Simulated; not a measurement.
# As2Li2O6, r2SCAN: a self-consistent calculation at fixed positions

Program: an electronic-structure code (development build), plane waves with its own PAW datasets. The cell is disordered. It was generated, and needn't be a real material.

## Input

Lengths are in Å, energies in eV and positions fractional. Keys for the starting density, mixing and convergence are left out.

```yaml
crystal:
  lattice:
    - [5.088456, 0.426602, 0.396758]
    - [0.349518, 4.481574, 0.493379]
    - [0.047392, 0.027582, 4.751137]
  atoms:
    - { symbol: As, position: [0.809085, 0.980169, 0.0417] }
    - { symbol: As, position: [0.022021, 0.502599, 0.453491] }
    - { symbol: Li, position: [0.586886, 0.920438, 0.567385] }
    - { symbol: Li, position: [0.343359, 0.799531, 0.115814] }
    - { symbol: O, position: [0.352906, 0.5365, 0.712243] }
    - { symbol: O, position: [0.032752, 0.547442, 0.919959] }
    - { symbol: O, position: [0.737507, 0.451759, 0.14886] }
    - { symbol: O, position: [0.144701, 0.168898, 0.808316] }
    - { symbol: O, position: [0.420198, 0.299253, 0.05502] }
    - { symbol: O, position: [0.702927, 0.411833, 0.776072] }
kpoints:
  mp_grid: { grid: [4, 4, 4], shift: [0.5, 0.0, 0.0] }
magnetization:
  spin_polarized: false
scf:
  occupations: { method: fermi_dirac }
  lower_state_search: "off"
hamiltonian:
  pseudopotentials: { kind: paw }
  xc: r2scan
basis:
  ecutwfc: 500
```

## Result

- Free energy: -13529.0024 eV per cell, -1352.9002 eV per atom (its zero depends on the PAW datasets)
- Energy extrapolated to zero smearing: -13528.9152 eV per cell
- Valence electrons: 72
- k-points at the start of the run: 32
- Spin: not polarised

Electrons near each atom are the smooth valence density's integral over a sphere (radii in Å: As 1.40, Li 1.40, O 0.95). The spheres may overlap, only waves up to 11 Å⁻¹ are summed, and the values aren't ionic charges.

| Atom | Electrons |
|---|---|
| As 1 | 13.96 |
| As 2 | 13.84 |
| Li 3 | 2.62 |
| Li 4 | 2.82 |
| O 5 | 5.44 |
| O 6 | 5.50 |
| O 7 | 5.50 |
| O 8 | 5.49 |
| O 9 | 5.43 |
| O 10 | 5.49 |

Long-wave Fourier components of the smooth valence density, as the integral over the cell of the density times exp(-iG·r), in electrons:

| h k l | d, Å | Re | Im |
|---|---|---|---|
| 1 0 0 | 5.037 | 12.4 | 7.51 |
| 0 0 1 | 4.708 | 14.0 | 4.42 |
| 0 1 0 | 4.434 | -15.8 | -6.16 |
| 1 1 0 | 3.627 | -6.83 | 9.04 |
| 1 0 1 | 3.566 | 2.51 | 7.57 |
| 0 1 1 | 3.408 | 15.9 | -7.73 |
| 1 0 -1 | 3.325 | -11.0 | 10.4 |
| 1 -1 0 | 3.093 | -4.84 | 4.80 |
| 1 1 1 | 3.080 | 13.5 | 10.5 |
| 0 1 -1 | 3.074 | 9.19 | -0.69 |
| 1 1 -1 | 2.703 | 6.37 | 4.48 |
| 1 -1 -1 | 2.620 | 13.8 | -4.88 |
| 1 -1 1 | 2.552 | 9.70 | 3.35 |
| 2 0 0 | 2.518 | -1.42 | 2.59 |

This state isn't known to be the ground state.
